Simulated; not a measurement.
# KF6RhRb2, PBE: a self-consistent calculation at fixed positions

Program: an electronic-structure code (development build), plane waves with its own PAW datasets. The cell is strained, with displaced atoms. It was generated, and needn't be a real material.

## Input

Lengths are in Å, energies in eV and positions fractional. Keys for the starting density, mixing and convergence are left out.

```yaml
crystal:
  lattice:
    - [-0.057335, 4.385683, 4.41354]
    - [4.366017, -0.017188, 4.373394]
    - [4.385962, 4.365481, -0.037133]
  atoms:
    - { symbol: K, position: [0.522453, 0.500466, 0.506965] }
    - { symbol: F, position: [0.789158, 0.205134, 0.226972] }
    - { symbol: F, position: [0.226208, 0.751135, 0.253803] }
    - { symbol: F, position: [0.234881, 0.76315, 0.784016] }
    - { symbol: F, position: [0.777373, 0.192418, 0.778163] }
    - { symbol: F, position: [0.194039, 0.214429, 0.815237] }
    - { symbol: F, position: [0.768155, 0.773205, 0.221272] }
    - { symbol: Rh, position: [0.013646, 0.977222, 0.99069] }
    - { symbol: Rb, position: [0.260088, 0.269794, 0.242155] }
    - { symbol: Rb, position: [0.7714, 0.728715, 0.761809] }
kpoints:
  mp_grid: { grid: [4, 4, 4], shift: [0.5, 0.5, 0.0] }
magnetization:
  spin_polarized: false
scf:
  occupations: { method: fermi_dirac }
  lower_state_search: "off"
hamiltonian:
  pseudopotentials: { kind: paw }
  xc: pbe
basis:
  ecutwfc: 420
```

## Result

- Free energy: -19331.7306 eV per cell, -1933.1731 eV per atom (its zero depends on the PAW datasets)
- Energy extrapolated to zero smearing: -19331.7305 eV per cell
- Valence electrons: 86
- k-points at the start of the run: 32
- Spin: not polarised

Electrons near each atom are the smooth valence density's integral over a sphere (radii in Å: K 1.40, F 0.96, Rh 1.40, Rb 1.40). The spheres may overlap, only waves up to 11 Å⁻¹ are summed, and the values aren't ionic charges.

| Atom | Electrons |
|---|---|
| K 1 | 8.01 |
| F 2 | 6.69 |
| F 3 | 6.68 |
| F 4 | 6.77 |
| F 5 | 6.72 |
| F 6 | 6.76 |
| F 7 | 6.72 |
| Rh 8 | 16.93 |
| Rb 9 | 7.45 |
| Rb 10 | 7.45 |

Long-wave Fourier components of the smooth valence density, as its integral over the cell times exp(-iG·r), in electrons:

| h k l | d, Å | Re | Im |
|---|---|---|---|
| 1 0 0 | 5.126 | 14.8 | -0.05 |
| 0 0 1 | 5.095 | 14.8 | 0.40 |
| 0 1 0 | 5.064 | 12.2 | 2.76 |
| 1 1 1 | 5.038 | 12.1 | 2.91 |
| 1 1 0 | 4.412 | 21.6 | 1.54 |
| 0 1 1 | 4.404 | 20.9 | 1.67 |
| 1 0 1 | 4.384 | 20.9 | -0.21 |
| 1 0 -1 | 3.144 | 16.0 | -3.66 |
| 1 -1 0 | 3.120 | 14.8 | 0.64 |
| 2 1 1 | 3.111 | 14.2 | -6.41 |
| 0 1 -1 | 3.109 | 15.4 | -1.72 |
| 1 1 2 | 3.094 | 13.8 | -0.28 |
| 1 2 1 | 3.090 | 13.8 | 1.78 |
| 1 -1 -1 | 2.674 | 4.82 | -1.06 |

This state isn't known to be the ground state.
